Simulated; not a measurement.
# Gd2Sn4, r2SCAN: a self-consistent calculation at fixed positions

Program: an electronic-structure code (development build), plane waves with its own PAW datasets. The cell is a known structure type with other elements put in, then strained and with its atoms displaced. It was generated, and needn't be a real material.

## Input

Lengths are in Å, energies in eV and positions fractional. Keys for the starting density, mixing and convergence are left out.

```yaml
crystal:
  lattice:
    - [-0.088309, 4.06177, 4.129365]
    - [4.183271, -0.004972, 4.046028]
    - [4.195709, 3.990871, -0.01741]
  atoms:
    - { symbol: Gd, position: [0.991845, 0.036488, 0.997587] }
    - { symbol: Gd, position: [0.271789, 0.241788, 0.256653] }
    - { symbol: Sn, position: [0.644464, 0.642876, 0.611727] }
    - { symbol: Sn, position: [0.129231, 0.624498, 0.631365] }
    - { symbol: Sn, position: [0.648138, 0.609437, 0.11252] }
    - { symbol: Sn, position: [0.60637, 0.109029, 0.663185] }
kpoints:
  mp_grid: { grid: [4, 4, 4], shift: [0.5, 0.5, 0.0] }
magnetization:
  spin_polarized: false
scf:
  occupations: { method: fermi_dirac }
  lower_state_search: standard
hamiltonian:
  pseudopotentials: { kind: paw }
  xc: r2scan
basis:
  ecutwfc: 500
```

## Result

- Free energy: -42832.4965 eV per cell, -7138.7494 eV per atom (its zero depends on the PAW datasets)
- Energy extrapolated to zero smearing: -42832.4248 eV per cell
- Valence electrons: 92
- k-points at the start of the run: 32
- Spin: not polarised

Electrons near each atom are the smooth valence density's integral over a sphere (radii in Å: Gd 1.40, Sn 1.40). The spheres may overlap, only waves up to 11 Å⁻¹ are summed, and the values aren't ionic charges.

| Atom | Electrons |
|---|---|
| Gd 1 | 15.94 |
| Gd 2 | 15.92 |
| Sn 3 | 12.51 |
| Sn 4 | 12.48 |
| Sn 5 | 12.51 |
| Sn 6 | 12.53 |

Long-wave Fourier components of the smooth valence density, as its integral over the cell times exp(-iG·r), in electrons:

| h k l | d, Å | Re | Im |
|---|---|---|---|
| 1 0 0 | 4.847 | -2.29 | 3.14 |
| 0 0 1 | 4.735 | 0.28 | 3.58 |
| 0 1 0 | 4.718 | -0.18 | -0.94 |
| 1 1 1 | 4.713 | 0.81 | -4.68 |
| 0 1 1 | 4.232 | -1.36 | -3.25 |
| 1 1 0 | 4.095 | -4.97 | -1.16 |
| 1 0 1 | 4.028 | -0.08 | 3.23 |
| 1 0 -1 | 2.979 | 20.4 | 2.26 |
| 1 -1 0 | 2.944 | 19.8 | -0.97 |
| 1 2 1 | 2.908 | 19.9 | -2.72 |
| 2 1 1 | 2.895 | 20.1 | -1.11 |
| 1 1 2 | 2.892 | 19.8 | -6.44 |
| 0 1 -1 | 2.849 | 20.0 | -5.49 |
| 1 -1 -1 | 2.567 | 19.5 | 21.2 |

This state isn't known to be the ground state.
